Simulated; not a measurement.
# Be8Si4Zn4, a composed functional: a self-consistent calculation at fixed positions

Program: an electronic-structure code (development build), plane waves with its own PAW datasets. The cell is a known structure type with other elements put in, then strained and with its atoms displaced. It was generated, and needn't be a real material.

## Input

Lengths are in Å, energies in eV and positions fractional. Keys for the starting density, mixing and convergence are left out.

```yaml
crystal:
  lattice:
    - [5.239618, -0.120236, -0.006234]
    - [-0.147573, 6.293355, 0.13772]
    - [-0.005895, 0.106103, 5.08532]
  atoms:
    - { symbol: Be, position: [0.049102, 0.090277, 0.351321] }
    - { symbol: Be, position: [0.957162, 0.910814, 0.845293] }
    - { symbol: Be, position: [0.457906, 0.596819, 0.853879] }
    - { symbol: Be, position: [0.548108, 0.384564, 0.334394] }
    - { symbol: Be, position: [0.120088, 0.65667, 0.422322] }
    - { symbol: Be, position: [0.887089, 0.345693, 0.905029] }
    - { symbol: Be, position: [0.402332, 0.160385, 0.90726] }
    - { symbol: Be, position: [0.611704, 0.854169, 0.402695] }
    - { symbol: Si, position: [0.056727, 0.135434, 0.987096] }
    - { symbol: Si, position: [0.940752, 0.85944, 0.521255] }
    - { symbol: Si, position: [0.410283, 0.621041, 0.490404] }
    - { symbol: Si, position: [0.579098, 0.347156, 0.002916] }
    - { symbol: Zn, position: [0.090861, 0.62686, 0.988105] }
    - { symbol: Zn, position: [0.919533, 0.381049, 0.487259] }
    - { symbol: Zn, position: [0.421563, 0.122084, 0.483405] }
    - { symbol: Zn, position: [0.59432, 0.86975, 0.997718] }
kpoints:
  mp_grid: { grid: [4, 3, 4], shift: [0.0, 0.0, 0.0] }
magnetization:
  spin_polarized: false
scf:
  occupations: { method: fermi_dirac }
  lower_state_search: "off"
hamiltonian:
  pseudopotentials: { kind: paw }
  xc: { exchange: pbe, correlation: pbe }
basis:
  ecutwfc: 420
```

## Result

- Free energy: -16521.8377 eV per cell, -1032.6149 eV per atom (its zero depends on the PAW datasets)
- Energy extrapolated to zero smearing: -16521.7456 eV per cell
- Valence electrons: 80
- k-points at the start of the run: 26
- Spin: not polarised

Electrons near each atom are the smooth valence density's integral over a sphere (radii in Å: Be 1.31, Si 1.40, Zn 1.40). The spheres may overlap, only waves up to 11 Å⁻¹ are summed, and the values aren't ionic charges.

| Atom | Electrons |
|---|---|
| Be 1 | 3.01 |
| Be 2 | 3.39 |
| Be 3 | 2.96 |
| Be 4 | 3.25 |
| Be 5 | 3.43 |
| Be 6 | 3.31 |
| Be 7 | 3.16 |
| Be 8 | 3.04 |
| Si 9 | 4.57 |
| Si 10 | 4.63 |
| Si 11 | 4.50 |
| Si 12 | 4.76 |
| Zn 13 | 11.60 |
| Zn 14 | 11.63 |
| Zn 15 | 11.73 |
| Zn 16 | 11.67 |

Long-wave Fourier components of the smooth valence density, as its integral over the cell times exp(-iG·r), in electrons:

| h k l | d, Å | Re | Im |
|---|---|---|---|
| 0 1 0 | 6.284 | -0.11 | 0.21 |
| 1 0 0 | 5.235 | 0.38 | 0.24 |
| 0 0 1 | 5.082 | 0.13 | -0.57 |
| 1 -1 0 | 4.117 | -17.5 | 0.24 |
| 0 1 1 | 4.037 | -1.74 | 18.8 |
| 1 1 0 | 3.934 | -16.5 | 1.59 |
| 0 1 -1 | 3.872 | 2.15 | 19.3 |
| 1 0 -1 | 3.648 | -0.21 | -0.56 |
| 1 0 1 | 3.645 | -0.03 | 2.17 |
| 1 -1 -1 | 3.245 | 1.86 | 10.4 |
| 1 -1 1 | 3.155 | 0.59 | 11.4 |
| 1 1 1 | 3.151 | -0.23 | 10.9 |
| 0 2 0 | 3.142 | -0.81 | 0.06 |
| 1 1 -1 | 3.072 | 1.82 | 9.16 |

This state isn't known to be the ground state.
